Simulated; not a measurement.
# Sc4Se4, PBE: a self-consistent calculation at fixed positions

Program: an electronic-structure code (development build), plane waves with its own PAW datasets. The cell is a known structure type with other elements put in, then strained and with its atoms displaced. It was generated, and needn't be a real material.

## Input

Lengths are in Å, energies in eV and positions fractional. Keys for the starting density, mixing and convergence are left out.

```yaml
crystal:
  lattice:
    - [4.321391, 0.052483, -0.008534]
    - [0.045773, 3.764916, -0.016299]
    - [-0.021023, -0.046039, 10.687841]
  atoms:
    - { symbol: Sc, position: [0.119263, 0.265276, 0.88469] }
    - { symbol: Sc, position: [0.423596, 0.234881, 0.384806] }
    - { symbol: Sc, position: [0.594282, 0.764351, 0.615465] }
    - { symbol: Sc, position: [0.918139, 0.718143, 0.108322] }
    - { symbol: Se, position: [0.525965, 0.22876, 0.147563] }
    - { symbol: Se, position: [0.984028, 0.287526, 0.65127] }
    - { symbol: Se, position: [0.01281, 0.738732, 0.349976] }
    - { symbol: Se, position: [0.493104, 0.745289, 0.857521] }
kpoints:
  mp_grid: { grid: [4, 5, 2], shift: [0.5, 0.0, 0.0] }
magnetization:
  spin_polarized: false
scf:
  occupations: { method: cold, width: 0.0148 }
  lower_state_search: "off"
hamiltonian:
  pseudopotentials: { kind: paw }
  xc: pbe
basis:
  ecutwfc: 420
```

## Result

- Free energy: -30428.2822 eV per cell, -3803.5353 eV per atom (its zero depends on the PAW datasets)
- Energy extrapolated to zero smearing: -30428.2822 eV per cell
- Valence electrons: 108
- k-points at the start of the run: 20
- Spin: not polarised

Electrons near each atom are the smooth valence density's integral over a sphere (radii in Å: Sc 1.40, Se 1.40). The spheres may overlap, only waves up to 11 Å⁻¹ are summed, and the values aren't ionic charges.

| Atom | Electrons |
|---|---|
| Sc 1 | 9.72 |
| Sc 2 | 9.61 |
| Sc 3 | 9.64 |
| Sc 4 | 9.64 |
| Se 5 | 15.21 |
| Se 6 | 15.22 |
| Se 7 | 15.17 |
| Se 8 | 15.24 |

Long-wave Fourier components of the smooth valence density, as the integral over the cell of the density times exp(-iG·r), in electrons:

| h k l | d, Å | Re | Im |
|---|---|---|---|
| 0 0 1 | 10.688 | 1.17 | 0.12 |
| 0 0 2 | 5.344 | -10.8 | 0.41 |
| 1 0 0 | 4.320 | -0.84 | 1.08 |
| 1 0 -1 | 4.011 | -11.7 | -0.77 |
| 1 0 1 | 4.000 | -9.96 | -0.83 |
| 0 1 0 | 3.764 | -3.34 | 0.28 |
| 0 0 3 | 3.562 | 1.71 | 0.30 |
| 0 1 -1 | 3.560 | 0.26 | 2.98 |
| 0 1 1 | 3.541 | 0.27 | -2.55 |
| 1 0 -2 | 3.366 | -20.8 | 1.19 |
| 1 0 2 | 3.353 | 18.4 | -1.81 |
| 0 1 -2 | 3.090 | 17.5 | 0.60 |
| 0 1 2 | 3.065 | -16.4 | 1.88 |
| 1 1 0 | 2.873 | -16.0 | 1.04 |

This state isn't known to be the ground state.
